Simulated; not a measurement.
# Tb2H2Ge2Mn2, r2SCAN: a self-consistent calculation at fixed positions

Program: an electronic-structure code (development build), plane waves with its own PAW datasets. The cell is a known structure type with other elements put in, at an estimated volume. It was generated, and needn't be a real material.

## Input

Lengths are in Å, energies in eV and positions fractional. Keys for the starting density, mixing and convergence are left out.

```yaml
crystal:
  lattice:
    - [4.07174975, 0.0, 0.0]
    - [0.0, 4.07174975, 0.0]
    - [0.0, 0.0, 7.7957879]
  atoms:
    - { symbol: Tb, position: [0.25, 0.25, 0.6709], spin: 6.0 }
    - { symbol: Tb, position: [0.75, 0.75, 0.3291], spin: 6.0 }
    - { symbol: H, position: [0.25, 0.75, 0.5] }
    - { symbol: H, position: [0.75, 0.25, 0.5] }
    - { symbol: Ge, position: [0.25, 0.25, 0.1643] }
    - { symbol: Ge, position: [0.75, 0.75, 0.8357] }
    - { symbol: Mn, position: [0.75, 0.25, 0.0], spin: 4.5 }
    - { symbol: Mn, position: [0.25, 0.75, 0.0], spin: 4.5 }
kpoints:
  mp_grid: { grid: [5, 5, 3], shift: [0.0, 0.0, 0.5] }
magnetization:
  spin_polarized: true
scf:
  occupations: { method: fermi_dirac }
hamiltonian:
  pseudopotentials: { kind: paw }
  xc: r2scan
basis:
  ecutwfc: 500
```

## Result

- Free energy: -36364.6670 eV per cell, -4545.5834 eV per atom (its zero depends on the PAW datasets)
- Energy extrapolated to zero smearing: -36364.6104 eV per cell
- Valence electrons: 98
- k-points at the start of the run: 38 (the crystal's symmetry wasn't imposed)
- Spin: collinear
- Total spin moment of the cell: about 11.9 μB

Electrons near each atom are the smooth valence density's integral over a sphere (radii in Å: Tb 1.40, H 0.66, Ge 1.40, Mn 1.40). The spheres may overlap, only waves up to 11 Å⁻¹ are summed, and the values aren't ionic charges. The spin moments are the program's own, from other spheres that don't overlap.

| Atom | Electrons | Spin moment, μB |
|---|---|---|
| Tb 1 | 16.64 | 5.86 |
| Tb 2 | 16.64 | 5.86 |
| H 3 | 0.66 | -0.01 |
| H 4 | 0.65 | -0.02 |
| Ge 5 | 13.41 | -0.02 |
| Ge 6 | 13.41 | -0.02 |
| Mn 7 | 14.59 | 3.26 |
| Mn 8 | 14.59 | -3.29 |

Long-wave Fourier components of the smooth valence density, as its integral over the cell times exp(-iG·r), in electrons:

| h k l | d, Å | Re | Im |
|---|---|---|---|
| 0 0 1 | 7.796 | 23.3 | 0.00 |
| 0 0 2 | 3.898 | -0.03 | 0.00 |
| 0 1 1 | 3.609 | 4.46 | 0.00 |
| 0 1 -1 | 3.609 | -4.46 | 0.00 |
| 1 0 1 | 3.609 | 4.46 | 0.00 |
| 1 0 -1 | 3.609 | -4.46 | 0.00 |
| 1 1 0 | 2.879 | -19.5 | 0.00 |
| 1 -1 0 | 2.879 | 19.5 | 0.00 |
| 0 1 2 | 2.816 | -34.7 | 0.00 |
| 0 1 -2 | 2.816 | 34.7 | 0.00 |
| 1 0 2 | 2.816 | -34.7 | 0.00 |
| 1 0 -2 | 2.816 | 34.7 | 0.00 |
| 1 1 1 | 2.701 | 18.7 | 0.00 |
| 1 1 -1 | 2.701 | 18.7 | 0.00 |

This state isn't known to be the ground state. An open f shell has many self-consistent states, and a run often ends in a higher one.
